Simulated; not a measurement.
# Yb8Sb6, a composed functional: a self-consistent calculation at fixed positions

Program: an electronic-structure code (development build), plane waves with its own PAW datasets. The cell is a known structure type with other elements put in, at an estimated volume. It was generated, and needn't be a real material.

## Input

Lengths are in Å, energies in eV and positions fractional. Keys for the starting density, mixing and convergence are left out.

```yaml
crystal:
  lattice:
    - [6.5878, 3.803468, 2.632581]
    - [-6.5878, 3.803468, 2.632581]
    - [0.0, 0.0, 7.897744]
  atoms:
    - { symbol: Yb, position: [0.0, 0.0, 0.3819] }
    - { symbol: Yb, position: [0.0, 0.0, 0.8819] }
    - { symbol: Yb, position: [0.1383, 0.6352, 0.1094] }
    - { symbol: Yb, position: [0.3648, 0.5031, 0.7446] }
    - { symbol: Yb, position: [0.4969, 0.8617, 0.2477] }
    - { symbol: Yb, position: [0.8617, 0.4969, 0.7477] }
    - { symbol: Yb, position: [0.6352, 0.1383, 0.6094] }
    - { symbol: Yb, position: [0.5031, 0.3648, 0.2446] }
    - { symbol: Sb, position: [0.7592, 0.6375, 0.3631] }
    - { symbol: Sb, position: [0.3625, 0.1217, 0.0006] }
    - { symbol: Sb, position: [0.8783, 0.2408, 0.1223] }
    - { symbol: Sb, position: [0.2408, 0.8783, 0.6223] }
    - { symbol: Sb, position: [0.6375, 0.7592, 0.8631] }
    - { symbol: Sb, position: [0.1217, 0.3625, 0.5006] }
kpoints:
  mp_grid: { grid: [3, 3, 3], shift: [0.5, 0.5, 0.5] }
magnetization:
  spin_polarized: false
scf:
  occupations: { method: fermi_dirac }
  lower_state_search: "off"
hamiltonian:
  pseudopotentials: { kind: paw }
  xc:
    exchange: { pbe: { weight: 1.0, kappa: 0.775, mu: 0.2202 } }
    correlation: pbesol
basis:
  ecutwfc: 420
```

## Result

- Free energy: -149450.1929 eV per cell, -10675.0138 eV per atom (its zero depends on the PAW datasets)
- Energy extrapolated to zero smearing: -149449.7775 eV per cell
- Valence electrons: 282
- k-points at the start of the run: 6
- Spin: not polarised

Electrons near each atom are the smooth valence density's integral over a sphere (radii in Å: Yb 1.40, Sb 1.40). The spheres may overlap, only waves up to 11 Å⁻¹ are summed, and the values aren't ionic charges.

| Atom | Electrons |
|---|---|
| Yb 1 | 22.08 |
| Yb 2 | 22.08 |
| Yb 3 | 22.03 |
| Yb 4 | 22.03 |
| Yb 5 | 22.03 |
| Yb 6 | 22.03 |
| Yb 7 | 22.03 |
| Yb 8 | 22.03 |
| Sb 9 | 13.32 |
| Sb 10 | 13.32 |
| Sb 11 | 13.32 |
| Sb 12 | 13.32 |
| Sb 13 | 13.32 |
| Sb 14 | 13.32 |

Long-wave Fourier components of the smooth valence density, as its integral over the cell times exp(-iG·r), in electrons:

| h k l | d, Å | Re | Im |
|---|---|---|---|
| 1 -1 0 | 6.588 | 2.85 | 0.00 |
| 0 1 0 | 6.588 | 2.85 | 0.00 |
| 1 0 0 | 6.588 | 2.85 | 0.00 |
| 1 1 0 | 3.804 | 21.5 | 5.71 |
| 1 -2 0 | 3.804 | 21.5 | 5.71 |
| 2 -1 0 | 3.804 | 21.5 | -5.71 |
| 2 0 1 | 3.785 | -7.18 | -21.6 |
| 0 2 1 | 3.785 | 7.18 | 21.6 |
| 1 -2 -1 | 3.785 | -7.18 | 21.6 |
| 2 -1 1 | 3.785 | 7.18 | 21.6 |
| 0 1 -1 | 3.785 | -7.18 | 21.6 |
| 1 0 -1 | 3.785 | 7.18 | -21.6 |
| 0 1 2 | 3.732 | 19.6 | 6.30 |
| 1 0 2 | 3.732 | 19.6 | 6.30 |

This state isn't known to be the ground state.
